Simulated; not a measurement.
# H4Ti2Fe2, PBE +U: a self-consistent calculation at fixed positions

Program: an electronic-structure code (development build), plane waves with its own PAW datasets. The cell is strained, with displaced atoms. It was generated, and needn't be a real material.

## Input

Lengths are in Å, energies in eV and positions fractional. Keys for the starting density, mixing and convergence are left out.

```yaml
crystal:
  lattice:
    - [4.875933, -0.015927, 0.062162]
    - [-0.612823, 4.692567, -0.013476]
    - [0.037432, -0.003566, 2.888187]
  atoms:
    - { symbol: H, position: [0.019023, 0.017767, 0.023416] }
    - { symbol: Ti, position: [0.285668, 0.225221, 0.527951] }
    - { symbol: Ti, position: [0.71467, 0.763049, 0.511949] }
    - { symbol: H, position: [0.483713, 0.030104, 0.033858] }
    - { symbol: H, position: [0.064327, 0.568063, 0.493787] }
    - { symbol: H, position: [0.500244, 0.512313, 0.970945] }
    - { symbol: Fe, position: [0.184864, 0.737966, 0.92168] }
    - { symbol: Fe, position: [0.788624, 0.28694, 0.023853] }
kpoints:
  mp_grid: { grid: [4, 4, 6], shift: [0.0, 0.0, 0.0] }
magnetization:
  spin_polarized: false
scf:
  occupations: { method: fermi_dirac }
  lower_state_search: "off"
hamiltonian:
  pseudopotentials: { kind: paw }
  xc: pbe
  hubbard:
    projectors: all-electron-ortho-atomic
    sites: [{ species: Fe, l: d, u: 7.5, j: 0.89 }]
basis:
  ecutwfc: 420
```

## Result

- Free energy: -14013.4603 eV per cell, -1751.6825 eV per atom (its zero depends on the PAW datasets)
- Energy extrapolated to zero smearing: -14013.3700 eV per cell
- Valence electrons: 60
- k-points at the start of the run: 52
- Spin: not polarised

Electrons near each atom are the smooth valence density's integral over a sphere (radii in Å: H 0.66, Ti 1.40, Fe 1.40). The spheres may overlap, only waves up to 11 Å⁻¹ are summed, and the values aren't ionic charges.

| Atom | Electrons |
|---|---|
| H 1 | 0.73 |
| Ti 2 | 11.04 |
| Ti 3 | 10.97 |
| H 4 | 0.69 |
| H 5 | 0.73 |
| H 6 | 0.69 |
| Fe 7 | 16.26 |
| Fe 8 | 15.84 |

Eigenvalues of the Hubbard occupation matrices (for one spin):

- Fe 7 3d: 0.25 0.71 0.80 0.88 0.93
- Fe 8 3d: 0.20 0.44 0.93 0.94 0.94

Long-wave Fourier components of the smooth valence density, as its integral over the cell times exp(-iG·r), in electrons:

| h k l | d, Å | Re | Im |
|---|---|---|---|
| 1 0 0 | 4.832 | 4.57 | 0.19 |
| 0 1 0 | 4.691 | -1.92 | 0.61 |
| 1 -1 0 | 3.614 | -8.92 | -4.87 |
| 1 1 0 | 3.162 | 6.02 | -0.06 |
| 0 0 1 | 2.888 | 8.20 | 5.36 |
| 1 0 1 | 2.506 | 14.2 | 2.66 |
| 0 1 -1 | 2.462 | 2.32 | -1.14 |
| 0 1 1 | 2.456 | -9.02 | -1.35 |
| 1 0 -1 | 2.452 | 1.14 | 0.34 |
| 2 0 0 | 2.416 | -24.5 | -3.04 |
| 0 2 0 | 2.345 | -27.7 | 1.22 |
| 1 -1 1 | 2.279 | -25.0 | -3.77 |
| 2 -1 0 | 2.274 | -14.8 | -1.65 |
| 1 -1 -1 | 2.233 | -27.8 | -0.97 |

This state isn't known to be the ground state.
